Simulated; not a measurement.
# Pd4Sn2Tm2, a composed functional: a self-consistent calculation at fixed positions

Program: an electronic-structure code (development build), plane waves with its own PAW datasets. The cell is strained, with displaced atoms. It was generated, and needn't be a real material.

## Input

Lengths are in Å, energies in eV and positions fractional. Keys for the starting density, mixing and convergence are left out.

```yaml
crystal:
  lattice:
    - [-3.288574, 0.001451, 3.333398]
    - [3.39226, 0.085821, 3.437084]
    - [0.08437, 6.765991, 0.087272]
  atoms:
    - { symbol: Pd, position: [0.00347, 0.548629, 0.274343] }
    - { symbol: Pd, position: [0.540715, 0.019484, 0.758675] }
    - { symbol: Pd, position: [0.037305, 0.498681, 0.754724] }
    - { symbol: Pd, position: [0.4981, 0.029713, 0.274718] }
    - { symbol: Sn, position: [0.031139, 0.008429, 0.002467] }
    - { symbol: Sn, position: [0.498767, 0.572293, 0.513013] }
    - { symbol: Tm, position: [0.979183, 0.081949, 0.552026] }
    - { symbol: Tm, position: [0.490139, 0.551374, 0.015165] }
kpoints:
  mp_grid: { grid: [4, 4, 3], shift: [0.0, 0.0, 0.0] }
magnetization:
  spin_polarized: false
scf:
  occupations: { method: fermi_dirac, width: 0.0597 }
  lower_state_search: "off"
hamiltonian:
  pseudopotentials: { kind: paw }
  xc: { exchange: pbe, correlation: lda }
basis:
  ecutwfc: 420
```

## Result

- Free energy: -66248.0386 eV per cell, -8281.0048 eV per atom (its zero depends on the PAW datasets)
- Energy extrapolated to zero smearing: -66247.8372 eV per cell
- Valence electrons: 146
- k-points at the start of the run: 26
- Spin: not polarised

Electrons near each atom are the smooth valence density's integral over a sphere (radii in Å: Pd 1.40, Sn 1.40, Tm 1.40). The spheres may overlap, only waves up to 11 Å⁻¹ are summed, and the values aren't ionic charges.

| Atom | Electrons |
|---|---|
| Pd 1 | 17.33 |
| Pd 2 | 17.48 |
| Pd 3 | 17.49 |
| Pd 4 | 17.34 |
| Sn 5 | 12.36 |
| Sn 6 | 12.37 |
| Tm 7 | 21.20 |
| Tm 8 | 21.02 |

Long-wave Fourier components of the smooth valence density, as its integral over the cell times exp(-iG·r), in electrons:

| h k l | d, Å | Re | Im |
|---|---|---|---|
| 0 0 1 | 6.763 | -2.62 | 5.90 |
| 0 1 0 | 4.826 | -0.06 | 0.64 |
| 1 0 0 | 4.682 | -0.24 | -1.09 |
| 0 1 1 | 3.997 | -6.33 | 14.3 |
| 0 1 -1 | 3.864 | -19.2 | 3.63 |
| 1 0 1 | 3.850 | -17.1 | 1.53 |
| 1 0 -1 | 3.849 | -13.8 | -11.5 |
| 1 1 0 | 3.383 | -0.26 | -2.87 |
| 0 0 2 | 3.381 | -1.99 | -5.31 |
| 1 -1 0 | 3.338 | -3.72 | 17.8 |
| 1 1 1 | 3.057 | 5.07 | 6.39 |
| 1 -1 -1 | 3.023 | 18.8 | -9.57 |
| 1 1 -1 | 2.996 | 3.89 | -1.35 |
| 1 -1 1 | 2.965 | -6.78 | -4.14 |

This state isn't known to be the ground state.
